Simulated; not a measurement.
# Ta2In2Li2, PBE: a self-consistent calculation at fixed positions

Program: an electronic-structure code (development build), plane waves with its own PAW datasets. The cell is a known structure type with other elements put in, at an estimated volume. It was generated, and needn't be a real material.

## Input

Lengths are in Å, energies in eV and positions fractional. Keys for the starting density, mixing and convergence are left out.

```yaml
crystal:
  lattice:
    - [4.531144, 0.0, 0.0]
    - [0.0, 4.531144, 0.0]
    - [0.0, 0.0, 6.530855]
  atoms:
    - { symbol: Ta, position: [0.0, 0.0, 0.0] }
    - { symbol: Ta, position: [0.5, 0.5, 0.0] }
    - { symbol: In, position: [0.0, 0.5, 0.7638] }
    - { symbol: In, position: [0.5, 0.0, 0.2362] }
    - { symbol: Li, position: [0.0, 0.0, 0.5] }
    - { symbol: Li, position: [0.5, 0.5, 0.5] }
kpoints:
  mp_grid: { grid: [4, 4, 3], shift: [0.0, 0.0, 0.5] }
magnetization:
  spin_polarized: false
scf:
  occupations: { method: fermi_dirac }
  lower_state_search: "off"
hamiltonian:
  pseudopotentials: { kind: paw }
  xc: pbe
basis:
  ecutwfc: 420
```

## Result

- Free energy: -31465.9562 eV per cell, -5244.3260 eV per atom (its zero depends on the PAW datasets)
- Energy extrapolated to zero smearing: -31465.9086 eV per cell
- Valence electrons: 58
- k-points at the start of the run: 12
- Spin: not polarised

Electrons near each atom are the smooth valence density's integral over a sphere (radii in Å: Ta 1.40, In 1.40, Li 1.40). The spheres may overlap, only waves up to 11 Å⁻¹ are summed, and the values aren't ionic charges.

| Atom | Electrons |
|---|---|
| Ta 1 | 11.03 |
| Ta 2 | 11.03 |
| In 3 | 11.85 |
| In 4 | 11.85 |
| Li 5 | 2.62 |
| Li 6 | 2.62 |

Long-wave Fourier components of the smooth valence density, as its integral over the cell times exp(-iG·r), in electrons:

| h k l | d, Å | Re | Im |
|---|---|---|---|
| 0 0 1 | 6.531 | 18.9 | 0.00 |
| 0 1 1 | 3.723 | 0.00 | -17.8 |
| 0 1 -1 | 3.723 | 0.00 | 17.8 |
| 1 0 1 | 3.723 | 0.00 | 17.8 |
| 1 0 -1 | 3.723 | 0.00 | -17.8 |
| 0 0 2 | 3.265 | 1.89 | 0.00 |
| 1 1 0 | 3.204 | 1.70 | 0.00 |
| 1 -1 0 | 3.204 | 1.70 | 0.00 |
| 1 1 1 | 2.877 | 7.37 | 0.00 |
| 1 1 -1 | 2.877 | 7.37 | 0.00 |
| 1 -1 1 | 2.877 | 7.37 | 0.00 |
| 1 -1 -1 | 2.877 | 7.37 | 0.00 |
| 0 1 2 | 2.649 | 0.00 | -2.44 |
| 0 1 -2 | 2.649 | 0.00 | 2.44 |

This state isn't known to be the ground state.
